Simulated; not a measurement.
# Si2Ni2Ag, r2SCAN: a self-consistent calculation at fixed positions

Program: an electronic-structure code (development build), plane waves with its own PAW datasets. The cell is a known structure type with other elements put in, at an estimated volume. It was generated, and needn't be a real material.

## Input

Lengths are in Å, energies in eV and positions fractional. Keys for the starting density, mixing and convergence are left out.

```yaml
crystal:
  lattice:
    - [0.0, 3.787477, 0.0]
    - [3.787477, 0.0, 0.0]
    - [1.893739, 1.893739, -4.568124]
  atoms:
    - { symbol: Si, position: [0.37, 0.37, 0.26] }
    - { symbol: Si, position: [0.63, 0.63, 0.74] }
    - { symbol: Ni, position: [0.75, 0.25, 0.5] }
    - { symbol: Ni, position: [0.25, 0.75, 0.5] }
    - { symbol: Ag, position: [0.0, 0.0, 0.0] }
kpoints:
  mp_grid: { grid: [5, 5, 4], shift: [0.0, 0.0, 0.5] }
magnetization:
  spin_polarized: false
scf:
  occupations: { method: fermi_dirac }
  lower_state_search: "off"
hamiltonian:
  pseudopotentials: { kind: paw }
  xc: r2scan
basis:
  ecutwfc: 500
```

## Result

- Free energy: -20572.9794 eV per cell, -4114.5959 eV per atom (its zero depends on the PAW datasets)
- Energy extrapolated to zero smearing: -20572.9438 eV per cell
- Valence electrons: 63
- k-points at the start of the run: 30
- Spin: not polarised

Electrons near each atom are the smooth valence density's integral over a sphere (radii in Å: Si 1.40, Ni 1.38, Ag 1.40). The spheres may overlap, only waves up to 11 Å⁻¹ are summed, and the values aren't ionic charges.

| Atom | Electrons |
|---|---|
| Si 1 | 4.10 |
| Si 2 | 4.10 |
| Ni 3 | 18.40 |
| Ni 4 | 18.40 |
| Ag 5 | 18.06 |

Long-wave Fourier components of the smooth valence density, as its integral over the cell times exp(-iG·r), in electrons:

| h k l | d, Å | Re | Im |
|---|---|---|---|
| 0 0 1 | 4.568 | -16.2 | 0.00 |
| 0 1 1 | 3.499 | 11.8 | 0.00 |
| 1 0 1 | 3.499 | 11.8 | 0.00 |
| 0 1 0 | 3.499 | 11.8 | 0.00 |
| 1 0 0 | 3.499 | 11.8 | 0.00 |
| 1 1 1 | 2.678 | -12.7 | 0.00 |
| 1 -1 0 | 2.678 | -12.7 | 0.00 |
| 0 1 2 | 2.373 | 10.9 | 0.00 |
| 0 1 -1 | 2.373 | 10.9 | 0.00 |
| 1 0 2 | 2.373 | 10.9 | 0.00 |
| 1 0 -1 | 2.373 | 10.9 | 0.00 |
| 1 1 0 | 2.310 | 33.4 | 0.00 |
| 1 1 2 | 2.310 | 33.4 | 0.00 |
| 1 -1 1 | 2.310 | 33.4 | 0.00 |

This state isn't known to be the ground state.
